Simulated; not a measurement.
# Te2SbAg, PBE: a self-consistent calculation at fixed positions

Program: an electronic-structure code (development build), plane waves with its own PAW datasets. The cell is a known structure type with other elements put in, at an estimated volume. It was generated, and needn't be a real material.

## Input

Lengths are in Å, energies in eV and positions fractional. Keys for the starting density, mixing and convergence are left out.

```yaml
crystal:
  lattice:
    - [2.148367, 3.721078, 0.0]
    - [-2.148367, 3.721078, 0.0]
    - [0.0, -2.480716, 7.542511]
  atoms:
    - { symbol: Te, position: [0.243, 0.243, 0.729] }
    - { symbol: Te, position: [0.757, 0.757, 0.271] }
    - { symbol: Sb, position: [0.5, 0.5, 0.5] }
    - { symbol: Ag, position: [0.0, 0.0, 0.0] }
kpoints:
  mp_grid: { grid: [5, 5, 3], shift: [0.0, 0.0, 0.0] }
magnetization:
  spin_polarized: false
scf:
  occupations: { method: fermi_dirac, width: 0.0617 }
  lower_state_search: "off"
hamiltonian:
  pseudopotentials: { kind: paw }
  xc: pbe
basis:
  ecutwfc: 420
```

## Result

- Free energy: -28034.8936 eV per cell, -7008.7234 eV per atom (its zero depends on the PAW datasets)
- Energy extrapolated to zero smearing: -28034.8850 eV per cell
- Valence electrons: 66
- k-points at the start of the run: 24
- Spin: not polarised

Electrons near each atom are the smooth valence density's integral over a sphere (radii in Å: Te 1.40, Sb 1.40, Ag 1.40). The spheres may overlap, only waves up to 11 Å⁻¹ are summed, and the values aren't ionic charges.

| Atom | Electrons |
|---|---|
| Te 1 | 14.07 |
| Te 2 | 14.07 |
| Sb 3 | 12.95 |
| Ag 4 | 17.81 |

Long-wave Fourier components of the smooth valence density, as its integral over the cell times exp(-iG·r), in electrons:

| h k l | d, Å | Re | Im |
|---|---|---|---|
| 0 0 1 | 7.543 | 0.38 | 0.00 |
| 0 0 2 | 3.771 | 3.31 | 0.00 |
| 0 1 0 | 3.672 | 5.07 | 0.00 |
| 1 0 0 | 3.672 | 5.07 | 0.00 |
| 1 1 -1 | 3.672 | 5.06 | 0.00 |
| 1 1 0 | 3.535 | 2.69 | 0.00 |
| 0 1 -1 | 3.535 | 2.69 | 0.00 |
| 1 0 -1 | 3.535 | 2.69 | 0.00 |
| 0 1 1 | 3.109 | 41.0 | 0.00 |
| 1 0 1 | 3.109 | 41.0 | 0.00 |
| 1 1 -2 | 3.109 | 41.0 | 0.00 |
| 0 1 -2 | 2.874 | 7.68 | 0.00 |
| 1 0 -2 | 2.874 | 7.68 | 0.00 |
| 1 1 1 | 2.874 | 7.68 | 0.00 |

This state isn't known to be the ground state.
